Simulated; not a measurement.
# B, PBE: a self-consistent calculation at fixed positions

Program: an electronic-structure code (development build), plane waves with its own PAW datasets. The system is an isolated atom, molecule or cluster in a periodic box.

## Input

Lengths are in Å, energies in eV and positions fractional. Keys for the starting density, mixing and convergence are left out.

```yaml
crystal:
  lattice:
    - [7.917208, 0.0, 0.0]
    - [0.0, 8.010452, 0.0]
    - [0.0, 0.0, 5.948394]
  atoms:
    - { symbol: B, position: [0.711937, 0.133992, 0.319424] }
kpoints:
  mp_grid: { grid: [1, 1, 1], shift: [0.0, 0.0, 0.0] }
magnetization:
  spin_polarized: false
scf:
  occupations: { method: fermi_dirac }
  lower_state_search: "off"
hamiltonian:
  pseudopotentials: { kind: paw }
  xc: pbe
basis:
  ecutwfc: 420
```

## Result

- Free energy: -149.4782 eV per cell, -149.4782 eV per atom (its zero depends on the PAW datasets)
- Energy extrapolated to zero smearing: -149.3460 eV per cell
- Valence electrons: 3
- k-points at the start of the run: 1
- Spin: not polarised

Electrons near each atom are the smooth valence density's integral over a sphere (radii in Å: B 1.15). The spheres may overlap, only waves up to 11 Å⁻¹ are summed, and the values aren't ionic charges.

| Atom | Electrons |
|---|---|
| B 1 | 1.87 |

Long-wave Fourier components of the smooth valence density, as its integral over the cell times exp(-iG·r), in electrons:

| h k l | d, Å | Re | Im |
|---|---|---|---|
| 0 1 0 | 8.011 | 1.71 | -1.92 |
| 1 0 0 | 7.917 | -0.61 | 2.49 |
| 0 0 1 | 5.948 | -0.99 | -2.12 |
| 1 1 0 | 5.631 | 1.25 | 1.82 |
| 1 -1 0 | 5.631 | -1.95 | 1.04 |
| 0 1 1 | 4.776 | -1.94 | -0.58 |
| 0 1 -1 | 4.776 | 0.80 | 1.86 |
| 1 0 1 | 4.756 | 1.98 | -0.40 |
| 1 0 -1 | 4.756 | -1.58 | -1.26 |
| 1 1 1 | 4.089 | 0.89 | -1.52 |
| 1 1 -1 | 4.089 | -1.74 | 0.29 |
| 1 -1 1 | 4.089 | 1.41 | 1.06 |
| 1 -1 -1 | 4.089 | -0.09 | -1.76 |
| 0 2 0 | 4.005 | -0.19 | -1.67 |

This state isn't known to be the ground state.
